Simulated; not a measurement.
# Au2Tm2Sn2, r2SCAN: a self-consistent calculation at fixed positions

Program: an electronic-structure code (development build), plane waves with its own PAW datasets. The cell is strained, with displaced atoms. It was generated, and needn't be a real material.

## Input

Lengths are in Å, energies in eV and positions fractional. Keys for the starting density, mixing and convergence are left out.

```yaml
crystal:
  lattice:
    - [-3.281037, 6.468114, 3.221696]
    - [3.270632, -0.011384, 3.234061]
    - [3.275487, 3.239402, -0.016239]
  atoms:
    - { symbol: Au, position: [0.14071, 0.401092, 0.259837] }
    - { symbol: Au, position: [0.604855, 0.872319, 0.278542] }
    - { symbol: Tm, position: [0.23918, 0.759182, 0.533049] }
    - { symbol: Tm, position: [0.747554, 0.233749, 0.549713] }
    - { symbol: Sn, position: [0.011414, 0.963343, 0.032517] }
    - { symbol: Sn, position: [0.508063, 0.441383, 0.988152] }
kpoints:
  mp_grid: { grid: [3, 5, 5], shift: [0.0, 0.0, 0.5] }
magnetization:
  spin_polarized: false
scf:
  occupations: { method: fermi_dirac }
  lower_state_search: standard
hamiltonian:
  pseudopotentials: { kind: paw }
  xc: r2scan
basis:
  ecutwfc: 500
```

## Result

- Free energy: -64251.7739 eV per cell, -10708.6290 eV per atom (its zero depends on the PAW datasets)
- Energy extrapolated to zero smearing: -64251.4288 eV per cell
- Valence electrons: 112
- k-points at the start of the run: 38
- Spin: not polarised

Electrons near each atom are the smooth valence density's integral over a sphere (radii in Å: Au 1.40, Tm 1.40, Sn 1.40). The spheres may overlap, only waves up to 11 Å⁻¹ are summed, and the values aren't ionic charges.

| Atom | Electrons |
|---|---|
| Au 1 | 18.18 |
| Au 2 | 18.20 |
| Tm 3 | 21.00 |
| Tm 4 | 20.89 |
| Sn 5 | 12.43 |
| Sn 6 | 12.50 |

Long-wave Fourier components of the smooth valence density, as its integral over the cell times exp(-iG·r), in electrons:

| h k l | d, Å | Re | Im |
|---|---|---|---|
| 1 0 0 | 7.499 | -1.63 | -3.06 |
| 0 1 1 | 3.937 | 0.77 | -3.28 |
| 1 0 1 | 3.919 | -4.09 | -1.13 |
| 0 1 0 | 3.915 | 1.62 | 0.71 |
| 0 0 1 | 3.767 | -18.2 | -19.7 |
| 1 -1 0 | 3.759 | -19.4 | 20.1 |
| 2 0 0 | 3.749 | -15.1 | -32.3 |
| 1 1 1 | 3.742 | -11.1 | 37.0 |
| 1 -1 -1 | 3.276 | 23.6 | -1.09 |
| 2 0 1 | 3.240 | 24.5 | -6.67 |
| 1 1 0 | 3.239 | 25.2 | 7.65 |
| 1 0 -1 | 2.996 | 3.98 | -0.05 |
| 2 -1 0 | 2.990 | -1.37 | -1.51 |
| 2 1 1 | 2.963 | 3.06 | -8.34 |

This state isn't known to be the ground state.
